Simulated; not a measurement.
# F12Ba2Pb2, a composed functional: a self-consistent calculation at fixed positions

Program: an electronic-structure code (development build), plane waves with its own PAW datasets. The cell is a slab in vacuum. It was generated, and needn't be a real material.

## Input

Lengths are in Å, energies in eV and positions fractional. Keys for the starting density, mixing and convergence are left out.

```yaml
crystal:
  lattice:
    - [6.629695, 0.0, 0.0]
    - [-1.029874, 4.956847, 0.0]
    - [0.0, 0.0, 22.89880884]
  atoms:
    - { symbol: F, position: [0.363407, 0.83677, 0.37157214] }
    - { symbol: F, position: [0.869763, 0.897562, 0.53341377] }
    - { symbol: F, position: [0.660709, 0.293725, 0.46554791] }
    - { symbol: F, position: [0.14699, 0.315563, 0.62880165] }
    - { symbol: F, position: [0.16051, 0.29235, 0.43617025] }
    - { symbol: F, position: [0.668194, 0.315109, 0.60281321] }
    - { symbol: F, position: [0.820082, 0.142625, 0.37119835] }
    - { symbol: F, position: [0.336487, 0.154413, 0.52880365] }
    - { symbol: F, position: [0.529559, 0.752223, 0.46069016] }
    - { symbol: F, position: [0.022347, 0.756644, 0.62714035] }
    - { symbol: F, position: [0.02058, 0.741071, 0.43492584] }
    - { symbol: F, position: [0.527671, 0.755983, 0.60238691] }
    - { symbol: Ba, position: [0.593951, 0.492519, 0.37168812] }
    - { symbol: Ba, position: [0.085114, 0.529046, 0.53125408] }
    - { symbol: Pb, position: [0.100452, 0.010304, 0.37459384] }
    - { symbol: Pb, position: [0.596089, 0.031666, 0.53322727] }
kpoints:
  mp_grid: { grid: [3, 4, 1], shift: [0.5, 0.5, 0.0] }
magnetization:
  spin_polarized: false
scf:
  occupations: { method: cold, width: 0.0249 }
  lower_state_search: "off"
hamiltonian:
  pseudopotentials: { kind: paw }
  xc: { exchange: r2scan, correlation: pbesol }
efield:
  axis: 3
  dipole_correction: true
basis:
  ecutwfc: 500
```

## Result

- Free energy: -45556.5711 eV per cell, -2847.2857 eV per atom (its zero depends on the PAW datasets)
- Energy extrapolated to zero smearing: -45556.5695 eV per cell
- Valence electrons: 132
- k-points at the start of the run: 6
- Spin: not polarised

Electrons near each atom are the smooth valence density's integral over a sphere (radii in Å: F 0.96, Ba 1.40, Pb 1.40). The spheres may overlap, only waves up to 11 Å⁻¹ are summed, and the values aren't ionic charges.

| Atom | Electrons |
|---|---|
| F 1 | 6.76 |
| F 2 | 6.74 |
| F 3 | 6.79 |
| F 4 | 6.43 |
| F 5 | 6.79 |
| F 6 | 6.61 |
| F 7 | 6.77 |
| F 8 | 6.78 |
| F 9 | 6.75 |
| F 10 | 6.42 |
| F 11 | 6.82 |
| F 12 | 6.62 |
| Ba 13 | 7.34 |
| Ba 14 | 7.35 |
| Pb 15 | 12.41 |
| Pb 16 | 12.25 |

Long-wave Fourier components of the smooth valence density, as the integral over the cell of the density times exp(-iG·r), in electrons:

| h k l | d, Å | Re | Im |
|---|---|---|---|
| 0 0 1 | 22.899 | -110 | -9.47 |
| 0 0 2 | 11.449 | 57.3 | 11.1 |
| 0 0 3 | 7.633 | -2.91 | -3.85 |
| 1 0 0 | 6.491 | 0.58 | 1.21 |
| 1 0 1 | 6.245 | -0.95 | -4.15 |
| 1 0 -1 | 6.245 | 4.32 | -0.88 |
| 0 0 4 | 5.725 | -26.8 | -6.46 |
| 1 0 2 | 5.647 | -1.62 | 9.68 |
| 1 0 -2 | 5.647 | -12.1 | 1.05 |
| 0 1 0 | 4.957 | 16.4 | -1.36 |
| 1 0 3 | 4.945 | 3.99 | -15.0 |
| 1 0 -3 | 4.945 | 18.2 | 0.09 |
| 0 1 1 | 4.845 | -14.1 | -6.31 |
| 0 1 -1 | 4.845 | -13.6 | 9.22 |

This state isn't known to be the ground state.
